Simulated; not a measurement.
# Be8Si2, r2SCAN: a self-consistent calculation at fixed positions

Program: an electronic-structure code (development build), plane waves with its own PAW datasets. The cell is a known structure type with other elements put in, at an estimated volume. It was generated, and needn't be a real material.

## Input

Lengths are in Å, energies in eV and positions fractional. Keys for the starting density, mixing and convergence are left out.

```yaml
crystal:
  lattice:
    - [3.656405, 0.0, 0.0]
    - [0.0, 3.656405, 0.0]
    - [0.0, 0.0, 7.651427]
  atoms:
    - { symbol: Be, position: [0.0, 0.0, 0.0] }
    - { symbol: Be, position: [0.5, 0.5, 0.0] }
    - { symbol: Be, position: [0.0, 0.5, 0.481] }
    - { symbol: Be, position: [0.5, 0.0, 0.519] }
    - { symbol: Si, position: [0.0, 0.5, 0.169] }
    - { symbol: Si, position: [0.5, 0.0, 0.831] }
    - { symbol: Be, position: [0.0, 0.0, 0.304] }
    - { symbol: Be, position: [0.5, 0.5, 0.304] }
    - { symbol: Be, position: [0.5, 0.5, 0.696] }
    - { symbol: Be, position: [0.0, 0.0, 0.696] }
kpoints:
  mp_grid: { grid: [5, 5, 3], shift: [0.5, 0.5, 0.5] }
magnetization:
  spin_polarized: false
scf:
  occupations: { method: fermi_dirac }
  lower_state_search: "off"
hamiltonian:
  pseudopotentials: { kind: paw }
  xc: r2scan
basis:
  ecutwfc: 500
```

## Result

- Free energy: -2020.4963 eV per cell, -202.0496 eV per atom (its zero depends on the PAW datasets)
- Energy extrapolated to zero smearing: -2020.4476 eV per cell
- Valence electrons: 24
- k-points at the start of the run: 12
- Spin: not polarised

Electrons near each atom are the smooth valence density's integral over a sphere (radii in Å: Be 1.31, Si 1.40). The spheres may overlap, only waves up to 11 Å⁻¹ are summed, and the values aren't ionic charges.

| Atom | Electrons |
|---|---|
| Be 1 | 2.29 |
| Be 2 | 2.29 |
| Be 3 | 1.99 |
| Be 4 | 1.99 |
| Si 5 | 4.14 |
| Si 6 | 4.14 |
| Be 7 | 2.29 |
| Be 8 | 2.29 |
| Be 9 | 2.29 |
| Be 10 | 2.29 |

Long-wave Fourier components of the smooth valence density, as its integral over the cell times exp(-iG·r), in electrons:

| h k l | d, Å | Re | Im |
|---|---|---|---|
| 0 0 1 | 7.651 | 1.04 | 0.00 |
| 0 0 2 | 3.826 | -1.24 | 0.00 |
| 0 1 1 | 3.299 | 0.00 | 2.65 |
| 0 1 -1 | 3.299 | 0.00 | -2.65 |
| 1 0 1 | 3.299 | 0.00 | -2.65 |
| 1 0 -1 | 3.299 | 0.00 | 2.65 |
| 0 1 2 | 2.643 | 0.00 | 1.07 |
| 0 1 -2 | 2.643 | 0.00 | -1.07 |
| 1 0 2 | 2.643 | 0.00 | -1.07 |
| 1 0 -2 | 2.643 | 0.00 | 1.07 |
| 1 1 0 | 2.586 | 0.24 | 0.00 |
| 1 -1 0 | 2.586 | 0.24 | 0.00 |
| 0 0 3 | 2.550 | -0.10 | 0.00 |
| 1 1 1 | 2.449 | 0.27 | 0.00 |

This state isn't known to be the ground state.
